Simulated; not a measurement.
# O3C2F4, r2SCAN: a self-consistent calculation at fixed positions

Program: an electronic-structure code (development build), plane waves with its own PAW datasets. The system is an isolated atom, molecule or cluster in a periodic box.

## Input

Lengths are in Å, energies in eV and positions fractional. Keys for the starting density, mixing and convergence are left out.

```yaml
crystal:
  lattice:
    - [11.03949, 0.0, 0.0]
    - [0.0, 10.891288, 0.0]
    - [0.0, 0.0, 10.604069]
  atoms:
    - { symbol: O, position: [0.450093289, 0.5329947, 0.40821039] }
    - { symbol: C, position: [0.442329677, 0.414407282, 0.426921063] }
    - { symbol: C, position: [0.567704208, 0.582998357, 0.472991168] }
    - { symbol: O, position: [0.652170189, 0.595567227, 0.419594183] }
    - { symbol: O, position: [0.563514774, 0.589446473, 0.616180612] }
    - { symbol: F, position: [0.432809225, 0.377896033, 0.54330822] }
    - { symbol: F, position: [0.347829811, 0.372723925, 0.362112276] }
    - { symbol: F, position: [0.540366345, 0.352562871, 0.37252575] }
    - { symbol: F, position: [0.476261037, 0.647437129, 0.637887724] }
kpoints:
  mp_grid: { grid: [1, 1, 1], shift: [0.0, 0.0, 0.0] }
magnetization:
  spin_polarized: true
scf:
  occupations: { method: gaussian, width: 0.0506 }
hamiltonian:
  pseudopotentials: { kind: paw }
  xc: r2scan
total_charge: 1
basis:
  ecutwfc: 500
```

## Result

- Free energy: -5427.4625 eV per cell, -603.0514 eV per atom (its zero depends on the PAW datasets)
- Energy extrapolated to zero smearing: -5427.4599 eV per cell
- Valence electrons: 53
- k-points at the start of the run: 1
- Spin: collinear
- Total spin moment of the cell: about 1.0 μB

Electrons near each atom are the smooth valence density's integral over a sphere (radii in Å: O 0.95, C 1.06, F 0.96). The spheres may overlap, only waves up to 11 Å⁻¹ are summed, and the values aren't ionic charges. The spin moments are the program's own, from other spheres that don't overlap.

| Atom | Electrons | Spin moment, μB |
|---|---|---|
| O 1 | 5.92 | 0.06 |
| C 2 | 6.24 | 0.00 |
| C 3 | 5.47 | -0.01 |
| O 4 | 6.06 | 0.08 |
| O 5 | 6.21 | 0.27 |
| F 6 | 6.92 | 0.01 |
| F 7 | 6.88 | 0.02 |
| F 8 | 6.81 | 0.04 |
| F 9 | 7.13 | 0.17 |

Long-wave Fourier components of the smooth valence density, as its integral over the cell times exp(-iG·r), in electrons:

| h k l | d, Å | Re | Im |
|---|---|---|---|
| 1 0 0 | 11.040 | -44.1 | -2.36 |
| 0 1 0 | 10.891 | -39.2 | -2.53 |
| 0 0 1 | 10.604 | -40.9 | -7.71 |
| 1 1 0 | 7.753 | 24.1 | 2.92 |
| 1 -1 0 | 7.753 | 40.9 | -0.32 |
| 1 0 1 | 7.647 | 32.1 | 5.40 |
| 1 0 -1 | 7.647 | 36.0 | -2.98 |
| 0 1 1 | 7.598 | 20.2 | 8.17 |
| 0 1 -1 | 7.598 | 41.1 | -4.21 |
| 1 1 1 | 6.259 | -7.84 | -3.08 |
| 1 1 -1 | 6.259 | -29.6 | -1.28 |
| 1 -1 1 | 6.259 | -39.7 | -5.27 |
| 1 -1 -1 | 6.259 | -24.8 | 7.39 |
| 2 0 0 | 5.520 | 24.2 | 3.69 |

This state isn't known to be the ground state.
